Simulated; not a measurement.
# SrTiO3, PBE: a self-consistent calculation at fixed positions

Program: an electronic-structure code (development build), plane waves with its own PAW datasets. The cell matches entry 7212245 of the Crystallography Open Database, at 0.984 times its volume per atom.

## Input

Lengths are in Å, energies in eV and positions fractional. Keys for the starting density, mixing and convergence are left out.

```yaml
crystal:
  lattice:
    - [3.88363015, 0.0, 0.0]
    - [0.0, 3.88363015, 0.0]
    - [0.0, 0.0, 3.88363015]
  atoms:
    - { symbol: Sr, position: [0.0, 0.0, 0.0] }
    - { symbol: Ti, position: [0.5, 0.5, 0.5] }
    - { symbol: O, position: [0.0, 0.5, 0.5] }
    - { symbol: O, position: [0.5, 0.0, 0.5] }
    - { symbol: O, position: [0.5, 0.5, 0.0] }
kpoints:
  mp_grid: { grid: [5, 5, 5], shift: [0.5, 0.5, 0.5] }
magnetization:
  spin_polarized: false
scf:
  occupations: { method: fermi_dirac, width: 0.0801 }
  lower_state_search: "off"
hamiltonian:
  pseudopotentials: { kind: paw }
  xc: pbe
basis:
  ecutwfc: 420
```

## Result

- Free energy: -7754.4363 eV per cell, -1550.8873 eV per atom (its zero depends on the PAW datasets)
- Energy extrapolated to zero smearing: -7754.4363 eV per cell
- Valence electrons: 40
- k-points at the start of the run: 10
- Spin: not polarised

Electrons near each atom are the smooth valence density's integral over a sphere (radii in Å: Sr 1.40, Ti 1.40, O 0.95). The spheres may overlap, only waves up to 11 Å⁻¹ are summed, and the values aren't ionic charges.

| Atom | Electrons |
|---|---|
| Sr 1 | 8.08 |
| Ti 2 | 12.18 |
| O 3 | 5.75 |
| O 4 | 5.75 |
| O 5 | 5.75 |

Long-wave Fourier components of the smooth valence density, as its integral over the cell times exp(-iG·r), in electrons:

| h k l | d, Å | Re | Im |
|---|---|---|---|
| 0 0 1 | 3.884 | -7.61 | 0.00 |
| 0 1 0 | 3.884 | -7.61 | 0.00 |
| 1 0 0 | 3.884 | -7.61 | 0.00 |
| 0 1 1 | 2.746 | 6.55 | 0.00 |
| 0 1 -1 | 2.746 | 6.55 | 0.00 |
| 1 0 1 | 2.746 | 6.55 | 0.00 |
| 1 0 -1 | 2.746 | 6.55 | 0.00 |
| 1 1 0 | 2.746 | 6.55 | 0.00 |
| 1 -1 0 | 2.746 | 6.55 | 0.00 |
| 1 1 1 | 2.242 | 8.07 | 0.00 |
| 1 1 -1 | 2.242 | 8.07 | 0.00 |
| 1 -1 1 | 2.242 | 8.07 | 0.00 |
| 1 -1 -1 | 2.242 | 8.07 | 0.00 |
| 0 0 2 | 1.942 | 15.5 | 0.00 |

This state isn't known to be the ground state.
